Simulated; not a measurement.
# Cl2Y2, PBE: a self-consistent calculation at fixed positions

Program: an electronic-structure code (development build), plane waves with its own PAW datasets. The cell is strained, with displaced atoms. It was generated, and needn't be a real material.

## Input

Lengths are in Å, energies in eV and positions fractional. Keys for the starting density, mixing and convergence are left out.

```yaml
crystal:
  lattice:
    - [3.653346, 0.001024, -0.010628]
    - [-1.825786, 3.257609, 0.008804]
    - [-0.026578, -2.162223, 8.520738]
  atoms:
    - { symbol: Cl, position: [0.228535, 0.726191, 0.138481] }
    - { symbol: Cl, position: [0.58972, 0.233136, 0.835211] }
    - { symbol: "Y", position: [0.183801, 0.400157, 0.668751] }
    - { symbol: "Y", position: [0.785478, 0.563801, 0.33228] }
kpoints:
  mp_grid: { grid: [6, 6, 2], shift: [0.5, 0.5, 0.5] }
magnetization:
  spin_polarized: false
scf:
  occupations: { method: fermi_dirac }
  lower_state_search: "off"
hamiltonian:
  pseudopotentials: { kind: paw }
  xc: pbe
basis:
  ecutwfc: 420
```

## Result

- Free energy: -9861.1381 eV per cell, -2465.2845 eV per atom (its zero depends on the PAW datasets)
- Energy extrapolated to zero smearing: -9861.0542 eV per cell
- Valence electrons: 36
- k-points at the start of the run: 36
- Spin: not polarised

Electrons near each atom are the smooth valence density's integral over a sphere (radii in Å: Cl 1.28, Y 1.40). The spheres may overlap, only waves up to 11 Å⁻¹ are summed, and the values aren't ionic charges.

| Atom | Electrons |
|---|---|
| Cl 1 | 6.35 |
| Cl 2 | 6.39 |
| Y 3 | 9.00 |
| Y 4 | 8.98 |

Long-wave Fourier components of the smooth valence density, as its integral over the cell times exp(-iG·r), in electrons:

| h k l | d, Å | Re | Im |
|---|---|---|---|
| 0 0 1 | 8.523 | -2.32 | 0.64 |
| 0 0 2 | 4.261 | -10.5 | -0.53 |
| 0 1 -1 | 3.231 | -6.44 | -0.30 |
| 1 -1 0 | 3.164 | -3.97 | -2.95 |
| 1 0 0 | 3.161 | 0.86 | -1.39 |
| 0 1 0 | 3.159 | -9.72 | -1.09 |
| 1 0 -1 | 3.096 | -7.32 | 0.70 |
| 1 -1 1 | 3.087 | -11.2 | -0.35 |
| 0 1 -2 | 2.900 | 2.41 | 1.29 |
| 1 -1 -1 | 2.858 | 2.13 | -2.21 |
| 1 0 1 | 2.848 | 1.50 | -3.36 |
| 0 0 3 | 2.841 | 3.77 | -1.67 |
| 0 1 1 | 2.751 | 12.9 | 1.89 |
| 1 0 -2 | 2.710 | 11.4 | 3.04 |

This state isn't known to be the ground state.
